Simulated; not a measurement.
# Fe4O8, a composed functional: a self-consistent calculation at fixed positions

Program: an electronic-structure code (development build), plane waves with its own PAW datasets. The cell is a known structure type with other elements put in, at an estimated volume. It was generated, and needn't be a real material.

## Input

Lengths are in Å, energies in eV and positions fractional. Keys for the starting density, mixing and convergence are left out.

```yaml
crystal:
  lattice:
    - [0.0, 7.354858, 0.0]
    - [3.677429, 0.0, 0.0]
    - [1.838715, 1.838715, -4.647056]
  atoms:
    - { symbol: Fe, position: [0.0, 0.0, 0.0], spin: 4.0 }
    - { symbol: Fe, position: [0.5, 0.0, 0.0], spin: -4.0 }
    - { symbol: Fe, position: [0.375, 0.25, 0.5], spin: 4.0 }
    - { symbol: Fe, position: [0.875, 0.25, 0.5], spin: -4.0 }
    - { symbol: O, position: [0.1038, 0.2076, 0.5848] }
    - { symbol: O, position: [0.6038, 0.2076, 0.5848] }
    - { symbol: O, position: [0.4788, 0.4576, 0.0848] }
    - { symbol: O, position: [0.9788, 0.4576, 0.0848] }
    - { symbol: O, position: [0.2712, 0.0424, 0.9152] }
    - { symbol: O, position: [0.7712, 0.0424, 0.9152] }
    - { symbol: O, position: [0.3962, 0.7924, 0.4152] }
    - { symbol: O, position: [0.8962, 0.7924, 0.4152] }
kpoints:
  mp_grid: { grid: [3, 5, 4], shift: [0.5, 0.5, 0.5] }
magnetization:
  spin_polarized: true
scf:
  occupations: { method: fermi_dirac, width: 0.0821 }
hamiltonian:
  pseudopotentials: { kind: paw }
  xc:
    exchange: { pbe: { weight: 1.0, kappa: 1.297, mu: 0.2247 } }
    correlation: lyp
basis:
  ecutwfc: 420
```

## Result

- Free energy: -22501.3110 eV per cell, -1875.1092 eV per atom (its zero depends on the PAW datasets)
- Energy extrapolated to zero smearing: -22501.1899 eV per cell
- Valence electrons: 112
- k-points at the start of the run: 30
- Spin: collinear
- Total spin moment of the cell: about 0.0 μB

Electrons near each atom are the smooth valence density's integral over a sphere (radii in Å: Fe 1.40, O 0.95). The spheres may overlap, only waves up to 11 Å⁻¹ are summed, and the values aren't ionic charges. The spin moments are the program's own, from other spheres that don't overlap.

| Atom | Electrons | Spin moment, μB |
|---|---|---|
| Fe 1 | 16.88 | 1.83 |
| Fe 2 | 16.88 | -1.83 |
| Fe 3 | 16.88 | 1.83 |
| Fe 4 | 16.88 | -1.83 |
| O 5 | 5.68 | 0.03 |
| O 6 | 5.68 | -0.03 |
| O 7 | 5.68 | -0.03 |
| O 8 | 5.68 | 0.03 |
| O 9 | 5.68 | 0.03 |
| O 10 | 5.68 | -0.03 |
| O 11 | 5.68 | 0.03 |
| O 12 | 5.68 | -0.03 |

Long-wave Fourier components of the smooth valence density, as its integral over the cell times exp(-iG·r), in electrons:

| h k l | d, Å | Re | Im |
|---|---|---|---|
| 2 0 1 | 3.420 | 28.9 | -28.9 |
| 0 1 0 | 3.420 | 28.9 | -28.9 |
| 0 1 1 | 3.420 | 28.9 | 28.9 |
| 2 0 0 | 3.420 | 28.9 | 28.9 |
| 2 0 2 | 2.369 | 8.69 | 8.69 |
| 0 1 2 | 2.369 | 8.67 | -8.67 |
| 0 1 -1 | 2.369 | 8.67 | 8.67 |
| 2 0 -1 | 2.369 | 8.67 | -8.67 |
| 0 0 2 | 2.324 | 52.0 | 0.00 |
| 2 1 2 | 2.269 | 13.3 | 0.00 |
| 2 -1 1 | 2.269 | 13.3 | 0.00 |
| 2 -1 -1 | 2.269 | 13.2 | 0.00 |
| 2 1 0 | 2.269 | 13.2 | 0.00 |
| 0 2 1 | 1.839 | 52.0 | 0.00 |

This state isn't known to be the ground state.
